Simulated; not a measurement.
# Sr2BiYO6, r2SCAN: a self-consistent calculation at fixed positions

Program: an electronic-structure code (development build), plane waves with its own PAW datasets. The cell is a known structure type with other elements put in, then strained and with its atoms displaced. It was generated, and needn't be a real material.

## Input

Lengths are in Å, energies in eV and positions fractional. Keys for the starting density, mixing and convergence are left out.

```yaml
crystal:
  lattice:
    - [0.00173, 4.125958, 4.328729]
    - [4.246345, -0.021387, 4.351846]
    - [4.338943, 4.241672, -0.113984]
  atoms:
    - { symbol: Sr, position: [0.244846, 0.256786, 0.25449] }
    - { symbol: Sr, position: [0.759771, 0.750503, 0.767033] }
    - { symbol: Bi, position: [0.992325, 0.006348, 0.012017] }
    - { symbol: "Y", position: [0.50462, 0.52899, 0.461489] }
    - { symbol: O, position: [0.748034, 0.245949, 0.236657] }
    - { symbol: O, position: [0.251324, 0.753359, 0.256027] }
    - { symbol: O, position: [0.238104, 0.772419, 0.753728] }
    - { symbol: O, position: [0.757254, 0.260347, 0.744826] }
    - { symbol: O, position: [0.199513, 0.26565, 0.751578] }
    - { symbol: O, position: [0.743078, 0.77132, 0.251547] }
kpoints:
  mp_grid: { grid: [4, 4, 4], shift: [0.5, 0.5, 0.5] }
magnetization:
  spin_polarized: false
scf:
  occupations: { method: fermi_dirac }
  lower_state_search: "off"
hamiltonian:
  pseudopotentials: { kind: paw }
  xc: r2scan
basis:
  ecutwfc: 500
```

## Result

- Free energy: -26801.4688 eV per cell, -2680.1469 eV per atom (its zero depends on the PAW datasets)
- Energy extrapolated to zero smearing: -26801.4688 eV per cell
- Valence electrons: 82
- k-points at the start of the run: 32
- Spin: not polarised

Electrons near each atom are the smooth valence density's integral over a sphere (radii in Å: Sr 1.40, Bi 1.40, Y 1.40, O 0.95). The spheres may overlap, only waves up to 11 Å⁻¹ are summed, and the values aren't ionic charges.

| Atom | Electrons |
|---|---|
| Sr 1 | 7.90 |
| Sr 2 | 7.90 |
| Bi 3 | 13.22 |
| Y 4 | 9.39 |
| O 5 | 5.75 |
| O 6 | 5.79 |
| O 7 | 5.66 |
| O 8 | 5.68 |
| O 9 | 5.67 |
| O 10 | 5.71 |

Long-wave Fourier components of the smooth valence density, as its integral over the cell times exp(-iG·r), in electrons:

| h k l | d, Å | Re | Im |
|---|---|---|---|
| 0 0 1 | 5.080 | 4.27 | -2.62 |
| 0 1 0 | 4.936 | 3.98 | 0.85 |
| 1 1 1 | 4.906 | 5.28 | -0.71 |
| 1 0 0 | 4.899 | 5.96 | 1.04 |
| 1 1 0 | 4.395 | 15.7 | -2.58 |
| 0 1 1 | 4.290 | 15.6 | -1.15 |
| 1 0 1 | 4.192 | 15.1 | 5.18 |
| 1 0 -1 | 3.102 | 13.7 | -2.11 |
| 0 1 -1 | 3.083 | 13.0 | -0.96 |
| 1 2 1 | 3.039 | 13.4 | -2.95 |
| 1 1 2 | 3.031 | 12.8 | -0.60 |
| 2 1 1 | 2.987 | 13.5 | -1.83 |
| 1 -1 0 | 2.966 | 12.4 | 3.10 |
| 1 1 -1 | 2.677 | 0.70 | 2.63 |

This state isn't known to be the ground state.
